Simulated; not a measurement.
# Pb4Dy4Au4, PBE: a self-consistent calculation at fixed positions

Program: an electronic-structure code (development build), plane waves with its own PAW datasets. The cell is strained, with displaced atoms. It was generated, and needn't be a real material.

## Input

Lengths are in Å, energies in eV and positions fractional. Keys for the starting density, mixing and convergence are left out.

```yaml
crystal:
  lattice:
    - [-3.385222, 3.4183, 6.857461]
    - [3.302567, -3.338535, 6.776252]
    - [3.350031, 3.384553, -0.000722]
  atoms:
    - { symbol: Pb, position: [0.978223, 0.02621, 0.036124] }
    - { symbol: Pb, position: [0.973467, 0.499544, 0.478314] }
    - { symbol: Pb, position: [0.47566, 0.038028, 0.520665] }
    - { symbol: Pb, position: [0.516399, 0.457517, 0.977327] }
    - { symbol: Dy, position: [0.236268, 0.300345, 0.971775] }
    - { symbol: Dy, position: [0.232792, 0.738142, 0.577119] }
    - { symbol: Dy, position: [0.729902, 0.249773, 0.501363] }
    - { symbol: Dy, position: [0.78971, 0.687948, 0.985202] }
    - { symbol: Au, position: [0.138122, 0.110821, 0.479205] }
    - { symbol: Au, position: [0.116302, 0.647869, 9.4e-05] }
    - { symbol: Au, position: [0.65434, 0.145107, 0.032435] }
    - { symbol: Au, position: [0.614484, 0.642607, 0.533636] }
kpoints:
  mp_grid: { grid: [3, 3, 4], shift: [0.5, 0.5, 0.5] }
magnetization:
  spin_polarized: false
scf:
  occupations: { method: fermi_dirac }
  lower_state_search: "off"
hamiltonian:
  pseudopotentials: { kind: paw }
  xc: pbe
basis:
  ecutwfc: 420
```

## Result

- Free energy: -142633.0020 eV per cell, -11886.0835 eV per atom (its zero depends on the PAW datasets)
- Energy extrapolated to zero smearing: -142631.4192 eV per cell
- Valence electrons: 212
- k-points at the start of the run: 18
- Spin: not polarised

Electrons near each atom are the smooth valence density's integral over a sphere (radii in Å: Pb 1.40, Dy 1.40, Au 1.40). The spheres may overlap, only waves up to 11 Å⁻¹ are summed, and the values aren't ionic charges.

| Atom | Electrons |
|---|---|
| Pb 1 | 12.24 |
| Pb 2 | 12.24 |
| Pb 3 | 12.11 |
| Pb 4 | 12.32 |
| Dy 5 | 17.96 |
| Dy 6 | 18.04 |
| Dy 7 | 18.10 |
| Dy 8 | 18.04 |
| Au 9 | 17.97 |
| Au 10 | 18.19 |
| Au 11 | 18.26 |
| Au 12 | 17.96 |

Long-wave Fourier components of the smooth valence density, as the integral over the cell of the density times exp(-iG·r), in electrons:

| h k l | d, Å | Re | Im |
|---|---|---|---|
| 1 0 0 | 7.860 | 7.01 | 3.58 |
| 0 1 0 | 7.736 | -11.4 | -6.25 |
| 1 1 0 | 6.816 | 6.38 | 6.83 |
| 0 0 1 | 4.762 | 1.45 | 9.18 |
| 1 -1 0 | 4.753 | -4.77 | -14.4 |
| 2 1 0 | 4.127 | -2.78 | 4.80 |
| 1 0 1 | 4.088 | 17.2 | -2.81 |
| 1 2 0 | 4.073 | 18.5 | -7.04 |
| 0 1 -1 | 4.071 | 0.00 | 6.36 |
| 1 0 -1 | 4.058 | 1.71 | 10.3 |
| 0 1 1 | 4.040 | -22.5 | -9.61 |
| 2 0 0 | 3.930 | -24.2 | -51.2 |
| 1 1 -1 | 3.904 | -15.0 | 52.9 |
| 1 1 1 | 3.903 | -11.9 | 55.4 |

This state isn't known to be the ground state. Spin polarisation was switched off, and a magnetic state may lie much lower.
